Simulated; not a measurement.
# N8Hg2Na2V2, a composed functional: a self-consistent calculation at fixed positions

Program: an electronic-structure code (development build), plane waves with its own PAW datasets. The cell is disordered. It was generated, and needn't be a real material.

## Input

Lengths are in Å, energies in eV and positions fractional. Keys for the starting density, mixing and convergence are left out.

```yaml
crystal:
  lattice:
    - [5.483347, -0.603517, -0.287902]
    - [0.238787, 5.987599, 0.225791]
    - [1.082768, 0.092975, 6.015286]
  atoms:
    - { symbol: "N", position: [0.454405, 0.193611, 0.029001] }
    - { symbol: "N", position: [0.885561, 0.866668, 0.584827] }
    - { symbol: "N", position: [0.662268, 0.917348, 0.223685] }
    - { symbol: "N", position: [0.523549, 0.825052, 0.856534] }
    - { symbol: Hg, position: [0.527596, 0.664697, 0.516604] }
    - { symbol: Hg, position: [0.806071, 0.56132, 0.835183] }
    - { symbol: Na, position: [0.935196, 0.422139, 0.268278] }
    - { symbol: Na, position: [0.52031, 0.180374, 0.615339] }
    - { symbol: V, position: [0.219168, 0.878773, 0.24244] }
    - { symbol: V, position: [0.924408, 0.094431, 0.90467] }
    - { symbol: "N", position: [0.091247, 0.134589, 0.518567] }
    - { symbol: "N", position: [0.147101, 0.414148, 0.664389] }
    - { symbol: "N", position: [0.218473, 0.848716, 0.740311] }
    - { symbol: "N", position: [0.229807, 0.605014, 0.949242] }
kpoints:
  mp_grid: { grid: [4, 3, 3], shift: [0.0, 0.0, 0.5] }
magnetization:
  spin_polarized: false
scf:
  occupations: { method: methfessel_paxton, width: 0.0421 }
  lower_state_search: "off"
hamiltonian:
  pseudopotentials: { kind: paw }
  xc: { exchange: r2scan, correlation: pbe }
basis:
  ecutwfc: 500
```

## Result

- Free energy: -39513.7047 eV per cell, -2822.4075 eV per atom (its zero depends on the PAW datasets)
- Energy extrapolated to zero smearing: -39513.7047 eV per cell
- Valence electrons: 124
- k-points at the start of the run: 19
- Spin: not polarised

Electrons near each atom are the smooth valence density's integral over a sphere (radii in Å: N 1.02, Hg 1.40, Na 1.40, V 1.40). The spheres may overlap, only waves up to 11 Å⁻¹ are summed, and the values aren't ionic charges.

| Atom | Electrons |
|---|---|
| N 1 | 4.30 |
| N 2 | 4.51 |
| N 3 | 4.42 |
| N 4 | 4.46 |
| Hg 5 | 18.71 |
| Hg 6 | 18.67 |
| Na 7 | 8.29 |
| Na 8 | 8.36 |
| V 9 | 11.50 |
| V 10 | 11.56 |
| N 11 | 4.48 |
| N 12 | 4.42 |
| N 13 | 4.45 |
| N 14 | 4.41 |

Long-wave Fourier components of the smooth valence density, as its integral over the cell times exp(-iG·r), in electrons:

| h k l | d, Å | Re | Im |
|---|---|---|---|
| 0 0 1 | 6.052 | -4.26 | 20.2 |
| 0 1 0 | 5.967 | -2.55 | 17.9 |
| 1 0 0 | 5.465 | 0.38 | 8.74 |
| 0 1 1 | 4.403 | 2.56 | -16.5 |
| 1 0 1 | 4.341 | 3.32 | 4.05 |
| 1 -1 0 | 4.200 | -0.98 | -0.68 |
| 0 1 -1 | 4.110 | 3.03 | 2.69 |
| 1 1 0 | 3.879 | 0.14 | -25.0 |
| 1 0 -1 | 3.821 | 28.1 | 5.54 |
| 1 -1 1 | 3.534 | -9.07 | 2.97 |
| 1 1 1 | 3.487 | -2.89 | 2.47 |
| 1 -1 -1 | 3.373 | -13.8 | -18.4 |
| 1 1 -1 | 3.082 | 1.26 | 9.22 |
| 0 0 2 | 3.026 | -2.72 | 6.03 |

This state isn't known to be the ground state.
